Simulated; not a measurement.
# Ag2Te4In2, ωPBEh: a self-consistent calculation at fixed positions

Program: an electronic-structure code (development build), plane waves with its own PAW datasets. The cell is a known structure type with other elements put in, at an estimated volume. It was generated, and needn't be a real material.

## Input

Lengths are in Å, energies in eV and positions fractional. Keys for the starting density, mixing and convergence are left out.

```yaml
crystal:
  lattice:
    - [0.0, 6.269456, 0.0]
    - [6.269456, 0.0, 0.0]
    - [3.134728, 3.134728, -6.272506]
  atoms:
    - { symbol: Ag, position: [0.0, 0.0, 0.0] }
    - { symbol: Ag, position: [0.75, 0.25, 0.5] }
    - { symbol: Te, position: [0.375, 0.35, 0.75] }
    - { symbol: Te, position: [0.65, 0.125, 0.25] }
    - { symbol: Te, position: [0.875, 0.9, 0.75] }
    - { symbol: Te, position: [0.1, 0.625, 0.25] }
    - { symbol: In, position: [0.5, 0.5, 0.0] }
    - { symbol: In, position: [0.25, 0.75, 0.5] }
kpoints:
  mp_grid: { grid: [2, 2, 2], shift: [0, 0, 0] }
magnetization:
  spin_polarized: false
scf:
  occupations: { method: fermi_dirac }
hamiltonian:
  pseudopotentials: { kind: paw }
  xc: wpbeh
basis:
  ecutwfc: 420
```

## Result

The hybrid ran on the mesh above. Its free energy and density were then corrected to a 3×3×3 mesh, by adding the change that a PBE run showed between the two meshes.

- Free energy: -54306.0359 eV per cell, -6788.2545 eV per atom (its zero depends on the PAW datasets)
- Valence electrons: 128
- k-points at the start of the run: 4
- Spin: not polarised

Electrons near each atom are the smooth valence density's integral over a sphere (radii in Å: Ag 1.40, Te 1.40, In 1.40). The spheres may overlap, only waves up to 11 Å⁻¹ are summed, and the values aren't ionic charges.

| Atom | Electrons |
|---|---|
| Ag 1 | 18.30 |
| Ag 2 | 18.30 |
| Te 3 | 14.23 |
| Te 4 | 14.23 |
| Te 5 | 14.23 |
| Te 6 | 14.23 |
| In 7 | 11.43 |
| In 8 | 11.43 |

Long-wave Fourier components of the smooth valence density, as its integral over the cell times exp(-iG·r), in electrons:

| h k l | d, Å | Re | Im |
|---|---|---|---|
| 0 1 0 | 5.608 | 8.96 | -8.96 |
| 0 1 1 | 5.608 | 8.96 | 8.96 |
| 1 0 0 | 5.608 | 8.96 | 8.96 |
| 1 0 1 | 5.608 | 8.96 | -8.96 |
| 1 1 0 | 3.620 | 45.8 | 43.0 |
| 1 1 2 | 3.620 | 45.8 | -43.0 |
| 1 -1 1 | 3.620 | 45.8 | 43.0 |
| 1 -1 -1 | 3.620 | 45.8 | -43.0 |
| 0 1 2 | 3.479 | 3.21 | -3.21 |
| 0 1 -1 | 3.479 | 3.21 | 3.21 |
| 1 0 2 | 3.479 | 3.21 | 3.21 |
| 1 0 -1 | 3.479 | 3.21 | -3.21 |
| 0 0 2 | 3.136 | 2.75 | 0.00 |
| 0 2 1 | 3.135 | 3.64 | 0.00 |

This state isn't known to be the ground state.
